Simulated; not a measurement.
# UN, r2SCAN: a self-consistent calculation at fixed positions

Program: an electronic-structure code (development build), plane waves with its own PAW datasets. The cell is a known structure type with other elements put in, at an estimated volume. It was generated, and needn't be a real material.

## Input

Lengths are in Å, energies in eV and positions fractional. Keys for the starting density, mixing and convergence are left out.

```yaml
crystal:
  lattice:
    - [0.0, 2.4755583, 2.4755583]
    - [2.4755583, 0.0, 2.4755583]
    - [2.4755583, 2.4755583, 0.0]
  atoms:
    - { symbol: U, position: [0.0, 0.0, 0.0], spin: 3.0 }
    - { symbol: "N", position: [0.5, 0.5, 0.5] }
kpoints:
  mp_grid: { grid: [6, 6, 6], shift: [0.0, 0.0, 0.0] }
magnetization:
  spin_polarized: true
scf:
  occupations: { method: fermi_dirac, width: 0.0368 }
hamiltonian:
  pseudopotentials: { kind: paw }
  xc: r2scan
basis:
  ecutwfc: 500
```

## Result

- Free energy: -14486.8905 eV per cell, -7243.4452 eV per atom (its zero depends on the PAW datasets)
- Energy extrapolated to zero smearing: -14486.8871 eV per cell
- Valence electrons: 19
- k-points at the start of the run: 112 (the crystal's symmetry wasn't imposed)
- Spin: collinear
- Total spin moment of the cell: about 1.9 μB

Electrons near each atom are the smooth valence density's integral over a sphere (radii in Å: U 1.40, N 1.02). The spheres may overlap, only waves up to 11 Å⁻¹ are summed, and the values aren't ionic charges. The spin moments are the program's own, from other spheres that don't overlap.

| Atom | Electrons | Spin moment, μB |
|---|---|---|
| U 1 | 11.01 | 1.54 |
| N 2 | 4.93 | -0.12 |

Long-wave Fourier components of the smooth valence density, as the integral over the cell of the density times exp(-iG·r), in electrons:

| h k l | d, Å | Re | Im |
|---|---|---|---|
| 0 0 1 | 2.858 | 1.69 | 0.00 |
| 0 1 0 | 2.858 | 1.69 | 0.00 |
| 1 0 0 | 2.858 | 1.69 | 0.00 |
| 1 1 1 | 2.858 | 1.69 | 0.00 |
| 0 1 1 | 2.476 | 6.58 | 0.00 |
| 1 0 1 | 2.476 | 6.58 | 0.00 |
| 1 1 0 | 2.476 | 6.58 | 0.00 |
| 0 1 -1 | 1.750 | 2.61 | 0.00 |
| 1 0 -1 | 1.750 | 2.61 | 0.00 |
| 1 1 2 | 1.750 | 2.61 | 0.00 |
| 1 2 1 | 1.750 | 2.61 | 0.00 |
| 1 -1 0 | 1.750 | 2.61 | 0.00 |
| 2 1 1 | 1.750 | 2.61 | 0.00 |
| 0 1 2 | 1.493 | -0.74 | 0.00 |

This state isn't known to be the ground state. An open f shell has many self-consistent states, and a run often ends in a higher one.
